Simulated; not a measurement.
# Ge8O16, PBE +U: a self-consistent calculation at fixed positions

Program: an electronic-structure code (development build), plane waves with its own PAW datasets. The cell is a crystal's, with a point defect. It was generated, and needn't be a real material.

## Input

Lengths are in Å, energies in eV and positions fractional. Keys for the starting density, mixing and convergence are left out.

```yaml
crystal:
  lattice:
    - [4.3829201, 4.3829201, 0.0]
    - [-4.3829201, 4.3829201, 0.0]
    - [0.0, 0.0, 5.78545453]
  atoms:
    - { symbol: Ge, position: [0.0, 0.006834809, 0.008717868] }
    - { symbol: Ge, position: [0.0, 0.006834809, 0.491282132] }
    - { symbol: Ge, position: [0.5, 0.5, 0.0] }
    - { symbol: Ge, position: [0.5, 0.5, 0.5] }
    - { symbol: Ge, position: [0.5, 0.0, 0.25] }
    - { symbol: Ge, position: [0.5, 0.0, 0.75] }
    - { symbol: Ge, position: [0.0, 0.5, 0.25] }
    - { symbol: Ge, position: [0.0, 0.489373294, 0.75] }
    - { symbol: O, position: [0.304, 0.0, 0.0] }
    - { symbol: O, position: [0.304, 0.0, 0.5] }
    - { symbol: O, position: [0.804, 0.5, 0.0] }
    - { symbol: O, position: [0.804, 0.5, 0.5] }
    - { symbol: O, position: [0.696, 0.0, 0.0] }
    - { symbol: O, position: [0.696, 0.0, 0.5] }
    - { symbol: O, position: [0.196, 0.5, 0.0] }
    - { symbol: O, position: [0.196, 0.5, 0.5] }
    - { symbol: O, position: [0.5, 0.696, 0.25] }
    - { symbol: O, position: [0.5, 0.696, 0.75] }
    - { symbol: O, position: [0.0, 0.196, 0.25] }
    - { symbol: O, position: [0.0, 0.196, 0.75] }
    - { symbol: O, position: [0.5, 0.304, 0.25] }
    - { symbol: O, position: [0.5, 0.304, 0.75] }
    - { symbol: O, position: [0.0, 0.804, 0.25] }
    - { symbol: O, position: [0.0, 0.804, 0.75], spin: 1.0 }
kpoints:
  mp_grid: { grid: [3, 3, 3], shift: [0.5, 0.5, 0.5] }
magnetization:
  spin_polarized: true
scf:
  occupations: { method: gaussian, width: 0.0282 }
hamiltonian:
  pseudopotentials: { kind: paw }
  xc: pbe
  hubbard:
    projectors: all-electron-ortho-atomic
    sites: [{ species: O, l: p, u_eff: 6.57 }]
basis:
  ecutwfc: 420
total_charge: 1
```

## Result

- Free energy: -43406.6625 eV per cell, -1808.6109 eV per atom (its zero depends on the PAW datasets)
- Energy extrapolated to zero smearing: -43406.6625 eV per cell
- Valence electrons: 207
- k-points at the start of the run: 8
- Spin: collinear

Electrons near each atom are the smooth valence density's integral over a sphere (radii in Å: Ge 1.40, O 0.95). The spheres may overlap, only waves up to 11 Å⁻¹ are summed, and the values aren't ionic charges. The spin moments are the program's own, from other spheres that don't overlap.

| Atom | Electrons | Spin moment, μB |
|---|---|---|
| Ge 1 | 14.37 | 0.00 |
| Ge 2 | 14.37 | 0.00 |
| Ge 3 | 14.33 | 0.00 |
| Ge 4 | 14.33 | 0.00 |
| Ge 5 | 14.33 | 0.00 |
| Ge 6 | 14.33 | 0.00 |
| Ge 7 | 14.34 | 0.00 |
| Ge 8 | 14.37 | 0.00 |
| O 9 | 5.89 | 0.01 |
| O 10 | 5.89 | 0.01 |
| O 11 | 5.89 | 0.01 |
| O 12 | 5.89 | 0.01 |
| O 13 | 5.89 | 0.01 |
| O 14 | 5.89 | 0.01 |
| O 15 | 5.89 | 0.01 |
| O 16 | 5.89 | 0.01 |
| O 17 | 5.89 | 0.00 |
| O 18 | 5.89 | 0.00 |
| O 19 | 5.95 | 0.00 |
| O 20 | 5.91 | 0.00 |
| O 21 | 5.89 | 0.01 |
| O 22 | 5.89 | 0.00 |
| O 23 | 5.90 | 0.00 |
| O 24 | 5.57 | 0.79 |

Long-wave Fourier components of the smooth valence density, as its integral over the cell times exp(-iG·r), in electrons:

| h k l | d, Å | Re | Im |
|---|---|---|---|
| 0 1 0 | 6.198 | -0.12 | -2.08 |
| 1 0 0 | 6.198 | -0.29 | 0.00 |
| 0 0 1 | 5.785 | 0.00 | -1.58 |
| 1 1 0 | 4.383 | -0.08 | -1.93 |
| 1 -1 0 | 4.383 | -0.08 | 1.93 |
| 0 1 1 | 4.229 | 1.01 | -1.29 |
| 0 1 -1 | 4.229 | -1.01 | 1.29 |
| 1 0 1 | 4.229 | 0.00 | -1.49 |
| 1 0 -1 | 4.229 | 0.00 | 1.49 |
| 1 1 1 | 3.494 | 0.90 | -1.20 |
| 1 1 -1 | 3.494 | -0.90 | 1.20 |
| 1 -1 1 | 3.494 | -0.90 | -1.20 |
| 1 -1 -1 | 3.494 | 0.90 | 1.20 |
| 0 2 0 | 3.099 | 84.5 | -0.60 |

This state isn't known to be the ground state.
